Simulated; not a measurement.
# LiYb2CoO5, PBE +U: a self-consistent calculation at fixed positions

Program: an electronic-structure code (development build), plane waves with its own PAW datasets. The cell is a known structure type with other elements put in, then strained and with its atoms displaced. It was generated, and needn't be a real material.

## Input

Lengths are in Å, energies in eV and positions fractional. Keys for the starting density, mixing and convergence are left out.

```yaml
crystal:
  lattice:
    - [-0.081318, 5.204815, 0.107823]
    - [3.555165, -0.053362, -0.023053]
    - [1.770905, 2.471431, -5.142446]
  atoms:
    - { symbol: Li, position: [0.494138, 0.528494, 0.000123] }
    - { symbol: Yb, position: [0.189733, 0.700235, 0.596681], spin: 1.0 }
    - { symbol: Yb, position: [0.79794, 0.30842, 0.410695], spin: -1.0 }
    - { symbol: Co, position: [0.02168, 0.0054, 0.009245], spin: 3.0 }
    - { symbol: O, position: [0.394428, 0.167654, 0.708745] }
    - { symbol: O, position: [0.880078, 0.133885, 0.722795] }
    - { symbol: O, position: [0.6084, 0.875413, 0.302682] }
    - { symbol: O, position: [0.083012, 0.822572, 0.297848] }
    - { symbol: O, position: [0.991795, 0.498073, 0.998057] }
kpoints:
  mp_grid: { grid: [4, 5, 4], shift: [0.5, 0.5, 0.5] }
magnetization:
  spin_polarized: true
scf:
  occupations: { method: gaussian, width: 0.0545 }
hamiltonian:
  pseudopotentials: { kind: paw }
  xc: pbe
  hubbard:
    projectors: all-electron-ortho-atomic
    sites:
      - { species: Co, l: d, u: 5.27, j: 0.58 }
      - { species: Yb, l: f, u: 7.88, j: 0.84 }
basis:
  ecutwfc: 420
```

## Result

- Free energy: -35758.9513 eV per cell, -3973.2168 eV per atom (its zero depends on the PAW datasets)
- Energy extrapolated to zero smearing: -35758.9513 eV per cell
- Valence electrons: 98
- k-points at the start of the run: 40
- Spin: collinear
- Total spin moment of the cell: about 0.0 μB

Electrons near each atom are the smooth valence density's integral over a sphere (radii in Å: Li 1.40, Yb 1.40, Co 1.39, O 0.95). The spheres may overlap, only waves up to 11 Å⁻¹ are summed, and the values aren't ionic charges. The spin moments are the program's own, from other spheres that don't overlap.

| Atom | Electrons | Spin moment, μB |
|---|---|---|
| Li 1 | 2.36 | 0.00 |
| Yb 2 | 22.60 | 0.97 |
| Yb 3 | 22.75 | -0.97 |
| Co 4 | 18.24 | 0.00 |
| O 5 | 5.76 | 0.01 |
| O 6 | 5.77 | 0.01 |
| O 7 | 5.75 | -0.01 |
| O 8 | 5.88 | -0.01 |
| O 9 | 5.95 | 0.00 |

Long-wave Fourier components of the smooth valence density, as its integral over the cell times exp(-iG·r), in electrons:

| h k l | d, Å | Re | Im |
|---|---|---|---|
| 0 0 1 | 5.181 | -17.2 | 0.29 |
| 1 0 0 | 4.725 | 31.1 | -0.13 |
| 1 0 1 | 4.574 | 27.6 | -3.20 |
| 0 1 1 | 3.374 | 10.1 | -1.05 |
| 0 1 0 | 3.349 | 6.02 | 0.11 |
| 1 -1 0 | 2.976 | -23.3 | -3.17 |
| 1 0 -1 | 2.933 | -10.7 | -1.91 |
| 1 1 1 | 2.893 | -21.4 | -2.89 |
| 1 0 2 | 2.825 | -10.2 | -2.72 |
| 1 -1 -1 | 2.619 | 34.2 | 0.97 |
| 2 0 1 | 2.600 | 29.9 | -2.49 |
| 0 0 2 | 2.591 | 14.8 | -0.32 |
| 1 -1 1 | 2.544 | 33.1 | 0.75 |
| 1 1 0 | 2.540 | 31.2 | 0.81 |

This state isn't known to be the ground state.
